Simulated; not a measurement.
# Nd2Pt5Sb, RPBE: a self-consistent calculation at fixed positions

Program: an electronic-structure code (development build), plane waves with its own PAW datasets. The system is an isolated atom, molecule or cluster in a periodic box.

## Input

Lengths are in Å, energies in eV and positions fractional. Keys for the starting density, mixing and convergence are left out.

```yaml
crystal:
  lattice:
    - [14.970116, 0.0, 0.0]
    - [0.0, 14.794953, 0.0]
    - [0.0, 0.0, 15.313492]
  atoms:
    - { symbol: Nd, position: [0.538505257, 0.577366722, 0.670669773], spin: 3 }
    - { symbol: Pt, position: [0.663115775, 0.432048299, 0.514147575] }
    - { symbol: Pt, position: [0.573518055, 0.340872726, 0.393858683] }
    - { symbol: Nd, position: [0.336884225, 0.615810752, 0.481224784], spin: 3 }
    - { symbol: Pt, position: [0.38577767, 0.455164393, 0.607337647] }
    - { symbol: Pt, position: [0.531417557, 0.659127274, 0.493049643] }
    - { symbol: Sb, position: [0.499873672, 0.481357313, 0.496504918] }
    - { symbol: Pt, position: [0.460941421, 0.467180934, 0.329330227] }
kpoints:
  mp_grid: { grid: [1, 1, 1], shift: [0.0, 0.0, 0.0] }
magnetization:
  spin_polarized: true
scf:
  occupations: { method: gaussian, width: 0.0556 }
hamiltonian:
  pseudopotentials: { kind: paw }
  xc: rpbe
basis:
  ecutwfc: 420
```

## Result

- Free energy: -83852.1565 eV per cell, -10481.5196 eV per atom (its zero depends on the PAW datasets)
- Energy extrapolated to zero smearing: -83852.1430 eV per cell
- Valence electrons: 133
- k-points at the start of the run: 1
- Spin: collinear
- Total spin moment of the cell: about 9.0 μB

Electrons near each atom are the smooth valence density's integral over a sphere (radii in Å: Nd 1.40, Pt 1.40, Sb 1.40). The spheres may overlap, only waves up to 11 Å⁻¹ are summed, and the values aren't ionic charges. The spin moments are the program's own, from other spheres that don't overlap.

| Atom | Electrons | Spin moment, μB |
|---|---|---|
| Nd 1 | 11.60 | 3.67 |
| Pt 2 | 16.81 | 0.19 |
| Pt 3 | 16.73 | 0.47 |
| Nd 4 | 11.58 | 3.69 |
| Pt 5 | 16.94 | -0.06 |
| Pt 6 | 16.86 | -0.07 |
| Sb 7 | 13.35 | -0.01 |
| Pt 8 | 16.77 | 0.19 |

Long-wave Fourier components of the smooth valence density, as its integral over the cell times exp(-iG·r), in electrons:

| h k l | d, Å | Re | Im |
|---|---|---|---|
| 0 0 1 | 15.313 | -106 | -5.00 |
| 1 0 0 | 14.970 | -107 | 2.46 |
| 0 1 0 | 14.795 | -106 | -2.89 |
| 1 0 1 | 10.705 | 86.7 | 2.38 |
| 1 0 -1 | 10.705 | 80.2 | -10.6 |
| 0 1 1 | 10.640 | 70.6 | 0.81 |
| 0 1 -1 | 10.640 | 94.7 | -0.97 |
| 1 1 0 | 10.523 | 96.1 | 2.10 |
| 1 -1 0 | 10.523 | 73.3 | 0.10 |
| 1 1 1 | 8.673 | -65.4 | -6.56 |
| 1 1 -1 | 8.673 | -86.4 | 11.9 |
| 1 -1 1 | 8.673 | -66.5 | 3.40 |
| 1 -1 -1 | 8.673 | -39.3 | -3.51 |
| 0 0 2 | 7.657 | 50.3 | 5.37 |

This state isn't known to be the ground state.
